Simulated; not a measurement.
# O12Ag2Au2, PBE: a self-consistent calculation at fixed positions

Program: an electronic-structure code (development build), plane waves with its own PAW datasets. The cell is a slab in vacuum. It was generated, and needn't be a real material.

## Input

Lengths are in Å, energies in eV and positions fractional. Keys for the starting density, mixing and convergence are left out.

```yaml
crystal:
  lattice:
    - [4.817737, 0.0, 0.0]
    - [2.166553, 9.293983, 0.0]
    - [0.0, 0.0, 19.77732375]
  atoms:
    - { symbol: O, position: [0.863517, 0.118233, 0.43463352] }
    - { symbol: O, position: [0.822971, 0.837352, 0.49657051] }
    - { symbol: O, position: [0.063576, 0.324286, 0.58381789] }
    - { symbol: O, position: [0.162543, 0.575302, 0.57205164] }
    - { symbol: Ag, position: [0.355025, 0.459388, 0.4626037] }
    - { symbol: O, position: [0.614118, 0.341386, 0.52363455] }
    - { symbol: O, position: [0.093245, 0.630305, 0.41618212] }
    - { symbol: Ag, position: [0.625498, 0.951672, 0.57161037] }
    - { symbol: O, position: [0.077514, 0.348499, 0.45754553] }
    - { symbol: O, position: [0.591579, 0.601845, 0.49264214] }
    - { symbol: O, position: [0.884726, 0.087312, 0.57229013] }
    - { symbol: O, position: [0.369148, 0.807749, 0.57837301] }
    - { symbol: O, position: [0.350149, 0.091904, 0.50240681] }
    - { symbol: O, position: [0.354668, 0.828993, 0.43922145] }
    - { symbol: Au, position: [0.008166, 0.199309, 0.51266597] }
    - { symbol: Au, position: [0.73247, 0.736737, 0.42744039] }
kpoints:
  mp_grid: { grid: [4, 2, 1], shift: [0.0, 0.0, 0.0] }
magnetization:
  spin_polarized: false
scf:
  occupations: { method: fermi_dirac }
hamiltonian:
  pseudopotentials: { kind: paw }
  xc: pbe
basis:
  ecutwfc: 420
efield:
  axis: 3
  dipole_correction: true
```

## Result

- Free energy: -48239.1215 eV per cell, -3014.9451 eV per atom (its zero depends on the PAW datasets)
- Energy extrapolated to zero smearing: -48238.7052 eV per cell
- Valence electrons: 148
- k-points at the start of the run: 6
- Spin: not polarised

Electrons near each atom are the smooth valence density's integral over a sphere (radii in Å: O 0.95, Ag 1.40, Au 1.40). The spheres may overlap, only waves up to 11 Å⁻¹ are summed, and the values aren't ionic charges.

| Atom | Electrons |
|---|---|
| O 1 | 5.38 |
| O 2 | 5.64 |
| O 3 | 5.36 |
| O 4 | 5.09 |
| Ag 5 | 18.55 |
| O 6 | 5.49 |
| O 7 | 5.62 |
| Ag 8 | 18.24 |
| O 9 | 5.65 |
| O 10 | 5.38 |
| O 11 | 5.69 |
| O 12 | 5.23 |
| O 13 | 5.66 |
| O 14 | 5.43 |
| Au 15 | 19.47 |
| Au 16 | 18.80 |

Long-wave Fourier components of the smooth valence density, as its integral over the cell times exp(-iG·r), in electrons:

| h k l | d, Å | Re | Im |
|---|---|---|---|
| 0 0 1 | 19.777 | -137 | -0.47 |
| 0 0 2 | 9.889 | 109 | 1.45 |
| 0 1 0 | 9.294 | 2.78 | 2.53 |
| 0 1 1 | 8.412 | 6.07 | 11.6 |
| 0 1 -1 | 8.412 | -10.0 | -11.8 |
| 0 1 2 | 6.772 | -14.1 | -27.2 |
| 0 1 -2 | 6.772 | 13.6 | 14.7 |
| 0 0 3 | 6.592 | -69.1 | -3.22 |
| 0 1 3 | 5.377 | 19.4 | 40.6 |
| 0 1 -3 | 5.377 | -13.0 | -11.8 |
| 0 0 4 | 4.944 | 29.1 | 5.72 |
| 1 0 0 | 4.692 | 0.94 | 7.08 |
| 0 2 0 | 4.647 | -7.39 | 2.39 |
| 1 1 0 | 4.633 | -14.1 | 0.03 |

This state isn't known to be the ground state.
